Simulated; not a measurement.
# Ti2Cl2O2, PBE: a self-consistent calculation at fixed positions

Program: an electronic-structure code (development build), plane waves with its own PAW datasets. The cell is strained, with displaced atoms. It was generated, and needn't be a real material.

## Input

Lengths are in Å, energies in eV and positions fractional. Keys for the starting density, mixing and convergence are left out.

```yaml
crystal:
  lattice:
    - [3.748626, 0.009987, -0.102855]
    - [0.008906, 3.466022, 0.01667]
    - [-0.217923, 0.039604, 8.371758]
  atoms:
    - { symbol: Ti, position: [0.003913, 0.498594, 0.118968], spin: 1, spin_axis: [-0.02602, 0.00473, 0.99965] }
    - { symbol: Ti, position: [0.490528, 0.001153, 0.877711], spin: 1, spin_axis: [-0.02602, 0.00473, 0.99965] }
    - { symbol: Cl, position: [0.015518, 0.003792, 0.319937] }
    - { symbol: Cl, position: [0.498315, 0.503702, 0.673639] }
    - { symbol: O, position: [0.999825, 0.999829, 0.930292] }
    - { symbol: O, position: [0.502474, 0.496743, 0.062825] }
kpoints:
  mp_grid: { grid: [5, 5, 2], shift: [0.5, 0.0, 0.0] }
magnetization:
  noncollinear: true
  spin_orbit: false
scf:
  occupations: { method: fermi_dirac }
hamiltonian:
  pseudopotentials: { kind: paw }
  xc: pbe
basis:
  ecutwfc: 420
```

## Result

- Free energy: -8301.8462 eV per cell, -1383.6410 eV per atom (its zero depends on the PAW datasets)
- Energy extrapolated to zero smearing: -8301.7948 eV per cell
- Valence electrons: 50
- k-points at the start of the run: 26
- Spin: spinor wavefunctions
- Total spin moment of the cell: about (-0.1, 0.0, 2.0) μB

Electrons near each atom are the smooth valence density's integral over a sphere (radii in Å: Ti 1.40, Cl 1.28, O 0.95). The spheres may overlap, only waves up to 11 Å⁻¹ are summed, and the values aren't ionic charges. The spin moments are the program's own, under a smooth weight round each atom that overlaps its neighbours', so an atom can show some of a neighbour's spin and they needn't add up to the total.

| Atom | Electrons | Spin moment (x, y, z), μB |
|---|---|---|
| Ti 1 | 11.28 | -0.02, 0.00, 0.79 |
| Ti 2 | 11.28 | -0.02, 0.00, 0.77 |
| Cl 3 | 6.26 | 0.00, 0.00, 0.03 |
| Cl 4 | 6.25 | 0.00, 0.00, 0.03 |
| O 5 | 5.74 | 0.00, 0.00, 0.10 |
| O 6 | 5.74 | 0.00, 0.00, 0.11 |

Long-wave Fourier components of the smooth valence density, as its integral over the cell times exp(-iG·r), in electrons:

| h k l | d, Å | Re | Im |
|---|---|---|---|
| 0 0 1 | 8.362 | 20.8 | 0.29 |
| 0 0 2 | 4.181 | 1.98 | 0.07 |
| 1 0 0 | 3.745 | 0.00 | -1.08 |
| 1 0 -1 | 3.488 | 0.31 | 14.4 |
| 0 1 0 | 3.466 | 0.00 | -0.23 |
| 1 0 1 | 3.351 | 0.10 | -14.3 |
| 0 1 1 | 3.213 | -0.27 | 7.08 |
| 0 1 -1 | 3.191 | 0.16 | -7.42 |
| 1 0 -2 | 2.867 | -0.69 | 2.65 |
| 0 0 3 | 2.787 | -0.03 | 0.27 |
| 1 0 2 | 2.718 | 0.30 | -2.28 |
| 0 1 2 | 2.681 | -0.69 | 23.9 |
| 0 1 -2 | 2.656 | -0.75 | -23.7 |
| 1 1 0 | 2.551 | 0.62 | -0.56 |

This state isn't known to be the ground state.
